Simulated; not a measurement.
# ZrGaNi2, PBE: a self-consistent calculation at fixed positions

Program: an electronic-structure code (development build), plane waves with its own PAW datasets. The cell is strained, with displaced atoms. It was generated, and needn't be a real material.

## Input

Lengths are in Å, energies in eV and positions fractional. Keys for the starting density, mixing and convergence are left out.

```yaml
crystal:
  lattice:
    - [-0.000905, 3.128102, 3.083416]
    - [3.049981, 0.03027, 3.052242]
    - [3.0353, 3.082247, 0.044951]
  atoms:
    - { symbol: Zr, position: [0.481333, 0.509868, 0.50984] }
    - { symbol: Ga, position: [0.963294, 0.990122, 0.018027] }
    - { symbol: Ni, position: [0.268721, 0.198028, 0.275543] }
    - { symbol: Ni, position: [0.807251, 0.766524, 0.691373] }
kpoints:
  mp_grid: { grid: [5, 5, 5], shift: [0.5, 0.5, 0.0] }
magnetization:
  spin_polarized: false
scf:
  occupations: { method: fermi_dirac }
  lower_state_search: "off"
hamiltonian:
  pseudopotentials: { kind: paw }
  xc: pbe
basis:
  ecutwfc: 420
```

## Result

- Free energy: -19648.1472 eV per cell, -4912.0368 eV per atom (its zero depends on the PAW datasets)
- Energy extrapolated to zero smearing: -19648.1092 eV per cell
- Valence electrons: 61
- k-points at the start of the run: 63
- Spin: not polarised

Electrons near each atom are the smooth valence density's integral over a sphere (radii in Å: Zr 1.40, Ga 1.40, Ni 1.38). The spheres may overlap, only waves up to 11 Å⁻¹ are summed, and the values aren't ionic charges.

| Atom | Electrons |
|---|---|
| Zr 1 | 10.25 |
| Ga 2 | 12.31 |
| Ni 3 | 17.87 |
| Ni 4 | 17.90 |

Long-wave Fourier components of the smooth valence density, as the integral over the cell of the density times exp(-iG·r), in electrons:

| h k l | d, Å | Re | Im |
|---|---|---|---|
| 1 0 0 | 3.562 | 6.07 | 0.58 |
| 1 1 1 | 3.561 | 0.56 | 1.87 |
| 0 1 0 | 3.515 | 9.09 | 1.75 |
| 0 0 1 | 3.492 | -4.79 | -1.47 |
| 1 0 1 | 3.089 | -11.8 | 5.13 |
| 1 1 0 | 3.045 | -10.9 | 6.30 |
| 0 1 1 | 3.043 | -11.7 | -7.13 |
| 2 1 1 | 2.196 | 31.9 | -2.38 |
| 1 -1 0 | 2.174 | 31.7 | -5.77 |
| 1 1 2 | 2.162 | 32.7 | 2.00 |
| 1 2 1 | 2.157 | 31.9 | 3.39 |
| 1 0 -1 | 2.147 | 29.7 | -3.82 |
| 0 1 -1 | 2.142 | 30.3 | 1.42 |
| 2 0 1 | 1.873 | 3.93 | 1.62 |

This state isn't known to be the ground state. Spin polarisation was switched off, and a magnetic state may lie much lower.
